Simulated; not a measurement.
# VO6Cs2Tl, r2SCAN: a self-consistent calculation at fixed positions

Program: an electronic-structure code (development build), plane waves with its own PAW datasets. The cell is a known structure type with other elements put in, at an estimated volume. It was generated, and needn't be a real material.

## Input

Lengths are in Å, energies in eV and positions fractional. Keys for the starting density, mixing and convergence are left out.

```yaml
crystal:
  lattice:
    - [0.0, 4.54979371, 4.54979371]
    - [4.54979371, 0.0, 4.54979371]
    - [4.54979371, 4.54979371, 0.0]
  atoms:
    - { symbol: V, position: [0.0, 0.0, 0.0] }
    - { symbol: O, position: [0.79, 0.21, 0.21] }
    - { symbol: O, position: [0.21, 0.79, 0.21] }
    - { symbol: O, position: [0.21, 0.79, 0.79] }
    - { symbol: O, position: [0.79, 0.21, 0.79] }
    - { symbol: O, position: [0.21, 0.21, 0.79] }
    - { symbol: O, position: [0.79, 0.79, 0.21] }
    - { symbol: Cs, position: [0.25, 0.25, 0.25] }
    - { symbol: Cs, position: [0.75, 0.75, 0.75] }
    - { symbol: Tl, position: [0.5, 0.5, 0.5] }
kpoints:
  mp_grid: { grid: [4, 4, 4], shift: [0.0, 0.0, 0.0] }
magnetization:
  spin_polarized: false
scf:
  occupations: { method: fermi_dirac, width: 0.0103 }
  lower_state_search: "off"
hamiltonian:
  pseudopotentials: { kind: paw }
  xc: r2scan
basis:
  ecutwfc: 500
```

## Result

- Free energy: -29154.7457 eV per cell, -2915.4746 eV per atom (its zero depends on the PAW datasets)
- Energy extrapolated to zero smearing: -29154.7405 eV per cell
- Valence electrons: 80
- k-points at the start of the run: 8
- Spin: not polarised

Electrons near each atom are the smooth valence density's integral over a sphere (radii in Å: V 1.40, O 0.95, Cs 1.40, Tl 1.40). The spheres may overlap, only waves up to 11 Å⁻¹ are summed, and the values aren't ionic charges.

| Atom | Electrons |
|---|---|
| V 1 | 13.34 |
| O 2 | 5.49 |
| O 3 | 5.49 |
| O 4 | 5.49 |
| O 5 | 5.49 |
| O 6 | 5.49 |
| O 7 | 5.49 |
| Cs 8 | 6.70 |
| Cs 9 | 6.70 |
| Tl 10 | 10.93 |

Long-wave Fourier components of the smooth valence density, as its integral over the cell times exp(-iG·r), in electrons:

| h k l | d, Å | Re | Im |
|---|---|---|---|
| 0 1 0 | 5.254 | 8.87 | 0.00 |
| 1 0 0 | 5.254 | 8.87 | 0.00 |
| 1 1 1 | 5.254 | 8.87 | 0.00 |
| 0 0 1 | 5.254 | 8.87 | 0.00 |
| 0 1 1 | 4.550 | 20.8 | 0.00 |
| 1 0 1 | 4.550 | 20.8 | 0.00 |
| 1 1 0 | 4.550 | 20.8 | 0.00 |
| 1 1 2 | 3.217 | 15.6 | 0.00 |
| 1 -1 0 | 3.217 | 15.6 | 0.00 |
| 0 1 -1 | 3.217 | 15.6 | 0.00 |
| 1 0 -1 | 3.217 | 15.6 | 0.00 |
| 1 2 1 | 3.217 | 15.6 | 0.00 |
| 2 1 1 | 3.217 | 15.6 | 0.00 |
| 0 2 1 | 2.744 | -0.32 | 0.00 |

This state isn't known to be the ground state.
